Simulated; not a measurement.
# LuO2Rb2, r2SCANh: a self-consistent calculation at fixed positions

Program: an electronic-structure code (development build), plane waves with its own PAW datasets. The cell is a known structure type with other elements put in, at an estimated volume. It was generated, and needn't be a real material.

## Input

Lengths are in Å, energies in eV and positions fractional. Keys for the starting density, mixing and convergence are left out.

```yaml
crystal:
  lattice:
    - [0.0, 4.186123, 0.0]
    - [4.186123, 0.0, 0.0]
    - [2.093061, 2.093061, -7.200556]
  atoms:
    - { symbol: Lu, position: [0.0, 0.0, 0.0] }
    - { symbol: O, position: [0.1387, 0.1387, 0.7226] }
    - { symbol: O, position: [0.8613, 0.8613, 0.2774] }
    - { symbol: Rb, position: [0.333, 0.333, 0.334] }
    - { symbol: Rb, position: [0.667, 0.667, 0.666] }
kpoints:
  mp_grid: { grid: [3, 3, 2], shift: [0, 0, 0] }
magnetization:
  spin_polarized: false
scf:
  occupations: { method: methfessel_paxton, width: 0.0316 }
hamiltonian:
  pseudopotentials: { kind: paw }
  xc: r2scanh
basis:
  ecutwfc: 500
```

## Result

The hybrid ran on the mesh above. Its free energy and density were then corrected to a 5×5×3 mesh, by adding the change that an r2SCAN run showed between the two meshes.

- Free energy: -22436.8548 eV per cell, -4487.3710 eV per atom (its zero depends on the PAW datasets)
- Valence electrons: 55
- k-points at the start of the run: 8
- Spin: not polarised

Electrons near each atom are the smooth valence density's integral over a sphere (radii in Å: Lu 1.40, O 0.95, Rb 1.40). The spheres may overlap, only waves up to 11 Å⁻¹ are summed, and the values aren't ionic charges.

| Atom | Electrons |
|---|---|
| Lu 1 | 23.21 |
| O 2 | 5.67 |
| O 3 | 5.67 |
| Rb 4 | 7.50 |
| Rb 5 | 7.50 |

Long-wave Fourier components of the smooth valence density, as its integral over the cell times exp(-iG·r), in electrons:

| h k l | d, Å | Re | Im |
|---|---|---|---|
| 0 0 1 | 7.201 | 13.1 | 0.00 |
| 0 1 0 | 4.020 | 21.1 | 0.00 |
| 0 1 1 | 4.020 | 21.1 | 0.00 |
| 1 0 0 | 4.020 | 21.1 | 0.00 |
| 1 0 1 | 4.020 | 21.1 | 0.00 |
| 0 0 2 | 3.600 | 3.72 | 0.00 |
| 0 1 2 | 3.155 | 18.3 | 0.00 |
| 0 1 -1 | 3.155 | 18.3 | 0.00 |
| 1 0 2 | 3.155 | 18.3 | 0.00 |
| 1 0 -1 | 3.155 | 18.3 | 0.00 |
| 1 1 1 | 2.960 | 34.6 | 0.00 |
| 1 -1 0 | 2.960 | 34.6 | 0.00 |
| 1 1 0 | 2.738 | 11.2 | 0.00 |
| 1 1 2 | 2.738 | 11.2 | 0.00 |

This state isn't known to be the ground state.
